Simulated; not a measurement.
# Cs2Cl6Re, PBEsol: a self-consistent calculation at fixed positions

Program: an electronic-structure code (development build), plane waves with its own PAW datasets. The cell matches entry 1539495 of the Crystallography Open Database, at 1.016 times its volume per atom.

## Input

Lengths are in Å, energies in eV and positions fractional. Keys for the starting density, mixing and convergence are left out.

```yaml
crystal:
  lattice:
    - [0.0, 5.154632, 5.154632]
    - [5.154632, 0.0, 5.154632]
    - [5.154632, 5.154632, 0.0]
  atoms:
    - { symbol: Cs, position: [0.25, 0.25, 0.25] }
    - { symbol: Cs, position: [0.75, 0.75, 0.75] }
    - { symbol: Cl, position: [0.7698, 0.2302, 0.2302] }
    - { symbol: Cl, position: [0.2302, 0.7698, 0.2302] }
    - { symbol: Cl, position: [0.2302, 0.7698, 0.7698] }
    - { symbol: Cl, position: [0.7698, 0.2302, 0.7698] }
    - { symbol: Cl, position: [0.2302, 0.2302, 0.7698] }
    - { symbol: Cl, position: [0.7698, 0.7698, 0.2302] }
    - { symbol: Re, position: [0.0, 0.0, 0.0] }
kpoints:
  mp_grid: { grid: [3, 3, 3], shift: [0.0, 0.0, 0.0] }
magnetization:
  spin_polarized: false
scf:
  occupations: { method: fermi_dirac }
  lower_state_search: "off"
hamiltonian:
  pseudopotentials: { kind: paw }
  xc: pbesol
basis:
  ecutwfc: 420
```

## Result

- Free energy: -28285.1766 eV per cell, -3142.7974 eV per atom (its zero depends on the PAW datasets)
- Energy extrapolated to zero smearing: -28284.9982 eV per cell
- Valence electrons: 75
- k-points at the start of the run: 4
- Spin: not polarised

Electrons near each atom are the smooth valence density's integral over a sphere (radii in Å: Cs 1.40, Cl 1.28, Re 1.40). The spheres may overlap, only waves up to 11 Å⁻¹ are summed, and the values aren't ionic charges.

| Atom | Electrons |
|---|---|
| Cs 1 | 6.68 |
| Cs 2 | 6.68 |
| Cl 3 | 6.22 |
| Cl 4 | 6.22 |
| Cl 5 | 6.22 |
| Cl 6 | 6.22 |
| Cl 7 | 6.22 |
| Cl 8 | 6.22 |
| Re 9 | 13.60 |

Long-wave Fourier components of the smooth valence density, as its integral over the cell times exp(-iG·r), in electrons:

| h k l | d, Å | Re | Im |
|---|---|---|---|
| 0 0 1 | 5.952 | 16.9 | 0.00 |
| 0 1 0 | 5.952 | 16.9 | 0.00 |
| 1 0 0 | 5.952 | 16.9 | 0.00 |
| 1 1 1 | 5.952 | 16.9 | 0.00 |
| 0 1 1 | 5.155 | 11.4 | 0.00 |
| 1 0 1 | 5.155 | 11.4 | 0.00 |
| 1 1 0 | 5.155 | 11.4 | 0.00 |
| 0 1 -1 | 3.645 | 9.64 | 0.00 |
| 1 0 -1 | 3.645 | 9.64 | 0.00 |
| 1 1 2 | 3.645 | 9.64 | 0.00 |
| 1 2 1 | 3.645 | 9.64 | 0.00 |
| 1 -1 0 | 3.645 | 9.64 | 0.00 |
| 2 1 1 | 3.645 | 9.64 | 0.00 |
| 0 1 2 | 3.108 | 7.52 | 0.00 |

This state isn't known to be the ground state.
